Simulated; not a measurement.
# La2O8Nb2, a composed functional: a self-consistent calculation at fixed positions

Program: an electronic-structure code (development build), plane waves with its own PAW datasets. The cell matches entry 1525401 of the Crystallography Open Database, at 1.017 times its volume per atom.

## Input

Lengths are in Å, energies in eV and positions fractional. Keys for the starting density, mixing and convergence are left out.

```yaml
crystal:
  lattice:
    - [-2.98848661, 5.80320588, 2.61593264]
    - [2.61621421, -5.80320588, 2.61593264]
    - [2.98848661, 5.80320588, -2.61593264]
  atoms:
    - { symbol: La, position: [0.8794, 0.25, 0.6294] }
    - { symbol: La, position: [0.1206, 0.75, 0.3706] }
    - { symbol: O, position: [0.086, 0.288, 0.2698] }
    - { symbol: O, position: [0.4818, 0.212, 0.798] }
    - { symbol: O, position: [0.914, 0.712, 0.7302] }
    - { symbol: O, position: [0.5182, 0.788, 0.202] }
    - { symbol: O, position: [0.6925, 0.6331, 0.3478] }
    - { symbol: O, position: [0.2147, 0.8669, 0.0594] }
    - { symbol: O, position: [0.3075, 0.3669, 0.6522] }
    - { symbol: O, position: [0.7853, 0.1331, 0.9406] }
    - { symbol: Nb, position: [0.3537, 0.25, 0.1037] }
    - { symbol: Nb, position: [0.6463, 0.75, 0.8963] }
kpoints:
  mp_grid: { grid: [4, 5, 4], shift: [0.0, 0.5, 0.5] }
magnetization:
  spin_polarized: false
scf:
  occupations: { method: fermi_dirac }
  lower_state_search: "off"
hamiltonian:
  pseudopotentials: { kind: paw }
  xc: { exchange: { slater: 0.39, rpw86: 0.61 }, correlation: pbe }
basis:
  ecutwfc: 420
```

## Result

- Free energy: -25938.6129 eV per cell, -2161.5511 eV per atom (its zero depends on the PAW datasets)
- Energy extrapolated to zero smearing: -25938.6129 eV per cell
- Valence electrons: 96
- k-points at the start of the run: 40
- Spin: not polarised

Electrons near each atom are the smooth valence density's integral over a sphere (radii in Å: La 1.40, O 0.95, Nb 1.40). The spheres may overlap, only waves up to 11 Å⁻¹ are summed, and the values aren't ionic charges.

| Atom | Electrons |
|---|---|
| La 1 | 8.15 |
| La 2 | 8.15 |
| O 3 | 5.72 |
| O 4 | 5.72 |
| O 5 | 5.72 |
| O 6 | 5.72 |
| O 7 | 5.73 |
| O 8 | 5.73 |
| O 9 | 5.73 |
| O 10 | 5.73 |
| Nb 11 | 12.26 |
| Nb 12 | 12.26 |

Long-wave Fourier components of the smooth valence density, as its integral over the cell times exp(-iG·r), in electrons:

| h k l | d, Å | Re | Im |
|---|---|---|---|
| 1 -1 1 | 5.803 | 6.30 | 0.00 |
| 0 0 1 | 5.037 | 11.4 | 0.00 |
| 1 -1 0 | 5.037 | 11.4 | 0.00 |
| 0 1 -1 | 4.770 | 4.33 | 0.00 |
| 1 0 0 | 4.770 | -4.33 | 0.00 |
| 0 1 -2 | 3.273 | 24.6 | 0.00 |
| 2 -1 0 | 3.273 | -24.6 | 0.00 |
| 1 -1 2 | 3.181 | -6.15 | 0.00 |
| 2 -2 1 | 3.181 | -6.15 | 0.00 |
| 1 0 1 | 3.115 | -21.7 | 0.00 |
| 1 -2 1 | 3.115 | 21.7 | 0.00 |
| 1 -2 2 | 3.111 | 9.86 | 0.00 |
| 2 -1 1 | 3.111 | -9.86 | 0.00 |
| 2 -2 2 | 2.902 | -0.05 | 0.00 |

This state isn't known to be the ground state.
